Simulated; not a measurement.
# CrN2H, PBE: a self-consistent calculation at fixed positions

Program: an electronic-structure code (development build), plane waves with its own PAW datasets. The cell is a known structure type with other elements put in, at an estimated volume. It was generated, and needn't be a real material.

## Input

Lengths are in Å, energies in eV and positions fractional. Keys for the starting density, mixing and convergence are left out.

```yaml
crystal:
  lattice:
    - [2.93672566, 0.0, 0.0]
    - [-1.46836283, 2.54328347, 0.0]
    - [-1.46836283, 0.84776149, 4.58035622]
  atoms:
    - { symbol: Cr, position: [0.0, 0.0, 0.0], spin: 3, spin_axis: [1.0, 0.0, 0.0] }
    - { symbol: "N", position: [0.4051, 0.5949, 0.2153] }
    - { symbol: "N", position: [0.5949, 0.4051, 0.7847] }
    - { symbol: H, position: [0.5, 0.5, 0.5] }
kpoints:
  mp_grid: { grid: [7, 7, 4], shift: [0.0, 0.0, 0.0] }
magnetization:
  noncollinear: true
  spin_orbit: false
  spin_spiral: { q: [0.0, 0.0, 0.0] }
scf:
  occupations: { method: fermi_dirac, width: 0.0565 }
hamiltonian:
  pseudopotentials: { kind: paw }
  xc: pbe
basis:
  ecutwfc: 420
```

## Result

- Free energy: -4161.3614 eV per cell, -1040.3403 eV per atom (its zero depends on the PAW datasets)
- Energy extrapolated to zero smearing: -4161.3481 eV per cell
- Valence electrons: 25
- k-points at the start of the run: 60
- Spin: spinor wavefunctions

Electrons near each atom are the smooth valence density's integral over a sphere (radii in Å: Cr 1.40, N 1.02, H 0.66). The spheres may overlap, only waves up to 11 Å⁻¹ are summed, and the values aren't ionic charges. The spin moments are the program's own, under a smooth weight round each atom that overlaps its neighbours', so an atom can show some of a neighbour's spin and they needn't add up to the total. Each is in the spiral's frame at its atom.

| Atom | Electrons | Spin moment (x, y, z), μB |
|---|---|---|
| Cr 1 | 14.54 | 1.33, 0.00, 0.00 |
| N 2 | 4.93 | -0.03, 0.00, 0.00 |
| N 3 | 4.93 | -0.03, 0.00, 0.00 |
| H 4 | 0.72 | -0.14, 0.00, 0.00 |

Long-wave Fourier components of the smooth valence density, as its integral over the cell times exp(-iG·r), in electrons:

| h k l | d, Å | Re | Im |
|---|---|---|---|
| 0 0 1 | 4.580 | 12.5 | 0.00 |
| 0 1 0 | 2.501 | 2.95 | 0.00 |
| 1 0 0 | 2.501 | 2.95 | 0.00 |
| 1 -1 -1 | 2.501 | 2.95 | 0.00 |
| 0 1 1 | 2.385 | 10.2 | 0.00 |
| 1 0 -1 | 2.385 | 10.2 | 0.00 |
| 1 -1 0 | 2.385 | 10.2 | 0.00 |
| 0 0 2 | 2.290 | 3.28 | 0.00 |
| 1 0 1 | 2.044 | 3.94 | 0.00 |
| 1 -1 -2 | 2.044 | 3.94 | 0.00 |
| 0 1 -1 | 2.044 | 3.94 | 0.00 |
| 0 1 2 | 1.867 | 9.32 | 0.00 |
| 1 0 -2 | 1.867 | 9.32 | 0.00 |
| 1 -1 1 | 1.867 | 9.32 | 0.00 |

This state isn't known to be the ground state.
